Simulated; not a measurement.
# BaCl2, PBE: a self-consistent calculation at fixed positions

Program: an electronic-structure code (development build), plane waves with its own PAW datasets. The cell is strained, with displaced atoms. It was generated, and needn't be a real material.

## Input

Lengths are in Å, energies in eV and positions fractional. Keys for the starting density, mixing and convergence are left out.

```yaml
crystal:
  lattice:
    - [-0.037445, 3.626214, 3.630439]
    - [3.612009, -0.021021, 3.614015]
    - [3.610957, 3.608739, -0.019969]
  atoms:
    - { symbol: Ba, position: [0.983253, 0.032524, 0.003655] }
    - { symbol: Cl, position: [0.23502, 0.234719, 0.315683] }
    - { symbol: Cl, position: [0.701235, 0.860332, 0.655619] }
kpoints:
  mp_grid: { grid: [4, 4, 4], shift: [0.0, 0.0, 0.0] }
magnetization:
  spin_polarized: false
scf:
  occupations: { method: fermi_dirac }
  lower_state_search: "off"
hamiltonian:
  pseudopotentials: { kind: paw }
  xc: pbe
basis:
  ecutwfc: 420
```

## Result

- Free energy: -8115.6054 eV per cell, -2705.2018 eV per atom (its zero depends on the PAW datasets)
- Energy extrapolated to zero smearing: -8115.6054 eV per cell
- Valence electrons: 24
- k-points at the start of the run: 36
- Spin: not polarised

Electrons near each atom are the smooth valence density's integral over a sphere (radii in Å: Ba 1.40, Cl 1.28). The spheres may overlap, only waves up to 11 Å⁻¹ are summed, and the values aren't ionic charges.

| Atom | Electrons |
|---|---|
| Ba 1 | 7.37 |
| Cl 2 | 6.27 |
| Cl 3 | 6.29 |

Long-wave Fourier components of the smooth valence density, as the integral over the cell of the density times exp(-iG·r), in electrons:

| h k l | d, Å | Re | Im |
|---|---|---|---|
| 1 0 0 | 4.219 | 4.42 | 0.37 |
| 0 1 0 | 4.194 | 9.07 | -2.26 |
| 0 0 1 | 4.192 | 0.57 | -0.56 |
| 1 1 1 | 4.162 | 7.52 | -0.67 |
| 1 1 0 | 3.632 | -3.96 | 0.39 |
| 0 1 1 | 3.630 | -4.22 | 0.80 |
| 1 0 1 | 3.628 | -2.47 | -1.75 |
| 1 0 -1 | 2.580 | 7.49 | 0.86 |
| 1 -1 0 | 2.580 | 6.67 | 3.09 |
| 0 1 -1 | 2.568 | 5.61 | -1.75 |
| 2 1 1 | 2.565 | 7.57 | 0.95 |
| 1 2 1 | 2.555 | 7.41 | -2.40 |
| 1 1 2 | 2.553 | 6.46 | -0.01 |
| 1 -1 -1 | 2.201 | 1.39 | 0.47 |

This state isn't known to be the ground state.
